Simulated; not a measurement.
# Ru2O4, r2SCAN: a self-consistent calculation at fixed positions

Program: an electronic-structure code (development build), plane waves with its own PAW datasets. The cell matches entry 1538150 of the Crystallography Open Database, at 1.003 times its volume per atom.

## Input

Lengths are in Å, energies in eV and positions fractional. Keys for the starting density, mixing and convergence are left out.

```yaml
crystal:
  lattice:
    - [4.52391836, 0.0, 0.0]
    - [0.0, 4.52391836, 0.0]
    - [0.0, 0.0, 3.11870124]
  atoms:
    - { symbol: Ru, position: [0.0, 0.0, 0.0] }
    - { symbol: Ru, position: [0.5, 0.5, 0.5] }
    - { symbol: O, position: [0.31, 0.31, 0.0] }
    - { symbol: O, position: [0.19, 0.81, 0.5] }
    - { symbol: O, position: [0.69, 0.69, 0.0] }
    - { symbol: O, position: [0.81, 0.19, 0.5] }
kpoints:
  mp_grid: { grid: [4, 4, 6], shift: [0.0, 0.0, 0.0] }
magnetization:
  spin_polarized: false
scf:
  occupations: { method: fermi_dirac }
  lower_state_search: "off"
hamiltonian:
  pseudopotentials: { kind: paw }
  xc: r2scan
basis:
  ecutwfc: 500
```

## Result

- Free energy: -14052.4239 eV per cell, -2342.0707 eV per atom (its zero depends on the PAW datasets)
- Energy extrapolated to zero smearing: -14052.3653 eV per cell
- Valence electrons: 56
- k-points at the start of the run: 24
- Spin: not polarised

Electrons near each atom are the smooth valence density's integral over a sphere (radii in Å: Ru 1.40, O 0.95). The spheres may overlap, only waves up to 11 Å⁻¹ are summed, and the values aren't ionic charges.

| Atom | Electrons |
|---|---|
| Ru 1 | 15.74 |
| Ru 2 | 15.74 |
| O 3 | 5.75 |
| O 4 | 5.75 |
| O 5 | 5.75 |
| O 6 | 5.75 |

Long-wave Fourier components of the smooth valence density, as its integral over the cell times exp(-iG·r), in electrons:

| h k l | d, Å | Re | Im |
|---|---|---|---|
| 1 1 0 | 3.199 | 22.4 | 0.00 |
| 1 -1 0 | 3.199 | 22.4 | 0.00 |
| 0 1 1 | 2.568 | 10.4 | 0.00 |
| 0 1 -1 | 2.568 | 10.4 | 0.00 |
| 1 0 1 | 2.568 | 10.4 | 0.00 |
| 1 0 -1 | 2.568 | 10.4 | 0.00 |
| 0 2 0 | 2.262 | 3.80 | 0.00 |
| 2 0 0 | 2.262 | 3.80 | 0.00 |
| 1 1 1 | 2.233 | -11.8 | 0.00 |
| 1 1 -1 | 2.233 | -11.8 | 0.00 |
| 1 -1 1 | 2.233 | 11.8 | 0.00 |
| 1 -1 -1 | 2.233 | 11.8 | 0.00 |
| 1 2 0 | 2.023 | 7.88 | 0.00 |
| 1 -2 0 | 2.023 | -7.88 | 0.00 |

This state isn't known to be the ground state.
